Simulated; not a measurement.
# Y4MoSi4C2, r2SCAN: a self-consistent calculation at fixed positions

Program: an electronic-structure code (development build), plane waves with its own PAW datasets. The cell is a crystal's, with a point defect. It was generated, and needn't be a real material.

## Input

Lengths are in Å, energies in eV and positions fractional. Keys for the starting density, mixing and convergence are left out.

```yaml
crystal:
  lattice:
    - [6.743105, 0.026175, -0.007782]
    - [0.026175, 6.762909, 0.02275]
    - [-0.004697, 0.013731, 4.088666]
  atoms:
    - { symbol: "Y", position: [0.174589, 0.68046, 0.51234] }
    - { symbol: "Y", position: [0.315278, 0.184438, 0.516756] }
    - { symbol: "Y", position: [0.815852, 0.324259, 0.503285] }
    - { symbol: "Y", position: [0.677, 0.824454, 0.496676] }
    - { symbol: Mo, position: [0.499767, 0.515782, 0.990505] }
    - { symbol: Si, position: [0.621466, 0.120794, 0.001517] }
    - { symbol: Si, position: [0.891208, 0.628707, 0.011601] }
    - { symbol: Si, position: [0.369503, 0.867034, 0.99656] }
    - { symbol: Si, position: [0.134801, 0.366559, 0.013296] }
    - { symbol: C, position: [0.005087, 0.005221, 0.510509] }
    - { symbol: C, position: [0.485405, 0.496074, 0.459105] }
kpoints:
  mp_grid: { grid: [3, 3, 5], shift: [0.0, 0.5, 0.0] }
magnetization:
  spin_polarized: false
scf:
  occupations: { method: fermi_dirac }
  lower_state_search: "off"
hamiltonian:
  pseudopotentials: { kind: paw }
  xc: r2scan
basis:
  ecutwfc: 500
```

## Result

- Free energy: -23468.7267 eV per cell, -2133.5206 eV per atom (its zero depends on the PAW datasets)
- Energy extrapolated to zero smearing: -23468.6500 eV per cell
- Valence electrons: 82
- k-points at the start of the run: 23
- Spin: not polarised

Electrons near each atom are the smooth valence density's integral over a sphere (radii in Å: Y 1.40, Mo 1.40, Si 1.40, C 1.06). The spheres may overlap, only waves up to 11 Å⁻¹ are summed, and the values aren't ionic charges.

| Atom | Electrons |
|---|---|
| Y 1 | 9.19 |
| Y 2 | 9.20 |
| Y 3 | 9.09 |
| Y 4 | 9.10 |
| Mo 5 | 13.03 |
| Si 6 | 3.49 |
| Si 7 | 3.53 |
| Si 8 | 3.59 |
| Si 9 | 3.56 |
| C 10 | 3.41 |
| C 11 | 3.95 |

Long-wave Fourier components of the smooth valence density, as its integral over the cell times exp(-iG·r), in electrons:

| h k l | d, Å | Re | Im |
|---|---|---|---|
| 0 1 0 | 6.763 | -12.3 | 1.03 |
| 1 0 0 | 6.743 | -11.9 | -0.93 |
| 1 1 0 | 4.794 | 6.62 | -0.34 |
| 1 -1 0 | 4.756 | 6.92 | 1.18 |
| 0 0 1 | 4.089 | -16.4 | 1.03 |
| 0 1 1 | 3.509 | -8.48 | 1.67 |
| 1 0 -1 | 3.500 | -10.1 | -0.22 |
| 1 0 1 | 3.493 | -8.06 | 0.25 |
| 0 1 -1 | 3.489 | -9.02 | 0.66 |
| 0 2 0 | 3.381 | -1.57 | -1.17 |
| 2 0 0 | 3.372 | -1.27 | -0.53 |
| 1 1 1 | 3.115 | 4.80 | -0.85 |
| 1 -1 -1 | 3.110 | 4.14 | 1.06 |
| 1 1 -1 | 3.106 | 4.95 | -0.94 |

This state isn't known to be the ground state.
